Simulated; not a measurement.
# Bi2F2, HSE06 with spin-orbit coupling: a self-consistent calculation at fixed positions

Program: an electronic-structure code (development build), plane waves with its own PAW datasets. The cell is a known structure type with other elements put in, at an estimated volume. It was generated, and needn't be a real material.

## Input

Lengths are in Å, energies in eV and positions fractional. Keys for the starting density, mixing and convergence are left out.

```yaml
crystal:
  lattice:
    - [3.747609, 0.0, 0.0]
    - [-1.873805, 3.24553, 0.0]
    - [0.0, 0.0, 6.079984]
  atoms:
    - { symbol: Bi, position: [0.33333, 0.66667, 0.0] }
    - { symbol: Bi, position: [0.66666, 0.33333, 0.5] }
    - { symbol: F, position: [0.33333, 0.66667, 0.379] }
    - { symbol: F, position: [0.66666, 0.33333, 0.879] }
kpoints:
  mp_grid: { grid: [3, 3, 2], shift: [0, 0, 0] }
magnetization:
  noncollinear: true
  spin_orbit: true
scf:
  occupations: { method: fermi_dirac, width: 0.0221 }
hamiltonian:
  pseudopotentials: { kind: paw_fr }
  xc: hse06
basis:
  ecutwfc: 420
```

## Result

The hybrid ran on the mesh above. Its free energy and density were then corrected to a 6×6×3 mesh, by adding the change that a PBE run showed between the two meshes.

- Free energy: -26437.5507 eV per cell, -6609.3877 eV per atom (its zero depends on the PAW datasets)
- Valence electrons: 44
- k-points at the start of the run: 6
- Spin: spinor wavefunctions, with every site's spin moment under 0.01 μB

Electrons near each atom are the smooth valence density's integral over a sphere (radii in Å: Bi 1.40, F 0.96). The spheres may overlap, only waves up to 11 Å⁻¹ are summed, and the values aren't ionic charges.

| Atom | Electrons |
|---|---|
| Bi 1 | 12.83 |
| Bi 2 | 12.83 |
| F 3 | 6.83 |
| F 4 | 6.83 |

Long-wave Fourier components of the smooth valence density, as its integral over the cell times exp(-iG·r), in electrons:

| h k l | d, Å | Re | Im |
|---|---|---|---|
| 1 0 0 | 3.245 | -14.2 | 0.00 |
| 1 -1 0 | 3.245 | -14.2 | 0.00 |
| 0 1 0 | 3.245 | -14.2 | 0.00 |
| 0 0 2 | 3.040 | 16.6 | 10.9 |
| 1 0 1 | 2.863 | -6.33 | -6.33 |
| 1 0 -1 | 2.863 | 6.33 | -6.33 |
| 1 -1 1 | 2.863 | 6.33 | 6.33 |
| 1 -1 -1 | 2.863 | -6.33 | 6.33 |
| 0 1 1 | 2.863 | 6.33 | 6.33 |
| 0 1 -1 | 2.863 | -6.33 | 6.33 |
| 0 1 2 | 2.219 | -5.55 | -4.49 |
| 0 1 -2 | 2.219 | -5.55 | 4.49 |
| 1 0 2 | 2.219 | -5.55 | -4.49 |
| 1 0 -2 | 2.219 | -5.55 | 4.49 |

This state isn't known to be the ground state.
